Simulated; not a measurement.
# Rh3B2Nd, a composed functional: a self-consistent calculation at fixed positions

Program: an electronic-structure code (development build), plane waves with its own PAW datasets. The cell is a crystal's, with a point defect. It was generated, and needn't be a real material.

## Input

Lengths are in Å, energies in eV and positions fractional. Keys for the starting density, mixing and convergence are left out.

```yaml
crystal:
  lattice:
    - [5.559625, 0.114291, 0.159632]
    - [-2.680833, 4.776088, -0.09278]
    - [0.091444, -0.008576, 3.268872]
  atoms:
    - { symbol: Rh, position: [0.509765, 0.996994, 0.490266] }
    - { symbol: Rh, position: [0.497131, 0.503163, 0.499975] }
    - { symbol: B, position: [0.00685, 0.503623, 0.524629] }
    - { symbol: Rh, position: [0.342343, 0.675205, 0.018555] }
    - { symbol: B, position: [0.665953, 0.336525, 0.02352] }
    - { symbol: Nd, position: [0.004043, 0.00908, 0.005111] }
kpoints:
  mp_grid: { grid: [4, 4, 6], shift: [0.0, 0.0, 0.5] }
magnetization:
  spin_polarized: false
scf:
  occupations: { method: cold, width: 0.049 }
hamiltonian:
  pseudopotentials: { kind: paw }
  xc: { exchange: r2scan, correlation: pbe }
basis:
  ecutwfc: 500
```

## Result

- Free energy: -26895.6848 eV per cell, -4482.6141 eV per atom (its zero depends on the PAW datasets)
- Energy extrapolated to zero smearing: -26895.6840 eV per cell
- Valence electrons: 71
- k-points at the start of the run: 48
- Spin: not polarised

Electrons near each atom are the smooth valence density's integral over a sphere (radii in Å: Rh 1.40, B 1.15, Nd 1.40). The spheres may overlap, only waves up to 11 Å⁻¹ are summed, and the values aren't ionic charges.

| Atom | Electrons |
|---|---|
| Rh 1 | 16.82 |
| Rh 2 | 16.84 |
| B 3 | 2.40 |
| Rh 4 | 17.28 |
| B 5 | 2.61 |
| Nd 6 | 11.54 |

Long-wave Fourier components of the smooth valence density, as its integral over the cell times exp(-iG·r), in electrons:

| h k l | d, Å | Re | Im |
|---|---|---|---|
| 1 0 0 | 4.900 | -24.8 | -9.65 |
| 0 1 0 | 4.830 | 0.33 | 10.7 |
| 1 -1 0 | 4.728 | -0.20 | 12.2 |
| 0 0 1 | 3.265 | -4.27 | -2.29 |
| 1 1 0 | 2.836 | 16.1 | -1.06 |
| 1 0 1 | 2.777 | 17.9 | -6.53 |
| 2 -1 0 | 2.775 | 15.6 | -2.34 |
| 1 -1 1 | 2.754 | 2.30 | 7.45 |
| 1 -2 0 | 2.737 | -2.05 | 1.49 |
| 0 1 -1 | 2.714 | 0.89 | 7.35 |
| 0 1 1 | 2.696 | 2.60 | 6.66 |
| 1 0 -1 | 2.660 | 18.6 | -8.91 |
| 1 -1 -1 | 2.624 | 0.27 | 5.42 |
| 2 0 0 | 2.450 | 19.1 | 6.12 |

This state isn't known to be the ground state.
